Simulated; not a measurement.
# Sr2Sn2, a composed functional: a self-consistent calculation at fixed positions

Program: an electronic-structure code (development build), plane waves with its own PAW datasets. The cell is a crystal's, with a point defect. It was generated, and needn't be a real material.

## Input

Lengths are in Å, energies in eV and positions fractional. Keys for the starting density, mixing and convergence are left out.

```yaml
crystal:
  lattice:
    - [5.100188, -0.025875, -0.006951]
    - [2.580853, -6.335545, 0.076537]
    - [0.006168, 0.05973, -4.638721]
  atoms:
    - { symbol: Sr, position: [0.436953, 0.130806, 0.727265] }
    - { symbol: Sn, position: [0.556216, 0.850921, 0.226692] }
    - { symbol: Sr, position: [0.122157, 0.741139, 0.771616] }
    - { symbol: Sn, position: [0.85543, 0.275042, 0.261427] }
kpoints:
  mp_grid: { grid: [2, 2, 2], shift: [0, 0, 0] }
magnetization:
  spin_polarized: false
scf:
  occupations: { method: fermi_dirac, width: 0.0324 }
hamiltonian:
  pseudopotentials: { kind: paw }
  xc: { exchange: pbesol, correlation: pbesol, exx: { coeff: 0.178 } }
basis:
  ecutwfc: 420
```

## Result

The hybrid ran on the mesh above. Its free energy and density were then corrected to a 4×3×4 mesh, by adding the change that a PBEsol run showed between the two meshes.

- Free energy: -18943.4216 eV per cell, -4735.8554 eV per atom (its zero depends on the PAW datasets)
- Valence electrons: 48
- k-points at the start of the run: 8
- Spin: not polarised

Electrons near each atom are the smooth valence density's integral over a sphere (radii in Å: Sr 1.40, Sn 1.40). The spheres may overlap, only waves up to 11 Å⁻¹ are summed, and the values aren't ionic charges.

| Atom | Electrons |
|---|---|
| Sr 1 | 8.14 |
| Sn 2 | 12.32 |
| Sr 3 | 7.98 |
| Sn 4 | 12.08 |

Long-wave Fourier components of the smooth valence density, as the integral over the cell of the density times exp(-iG·r), in electrons:

| h k l | d, Å | Re | Im |
|---|---|---|---|
| 0 1 0 | 6.321 | 10.4 | -0.09 |
| 1 1 0 | 4.746 | -3.58 | -6.24 |
| 1 0 0 | 4.713 | -5.09 | 5.19 |
| 0 0 1 | 4.638 | 0.76 | -8.26 |
| 0 1 -1 | 3.785 | 3.69 | 3.79 |
| 0 1 1 | 3.694 | -2.94 | 2.61 |
| 1 1 -1 | 3.329 | 16.6 | 0.01 |
| 1 0 1 | 3.326 | 14.9 | 1.44 |
| 1 1 1 | 3.306 | -17.4 | -0.06 |
| 1 0 -1 | 3.286 | -15.5 | -1.95 |
| 1 2 0 | 3.264 | -13.3 | -5.78 |
| 1 -1 0 | 3.233 | -15.4 | 4.48 |
| 0 2 0 | 3.160 | -16.0 | 5.42 |
| 1 2 -1 | 2.692 | 17.6 | -2.89 |

This state isn't known to be the ground state.
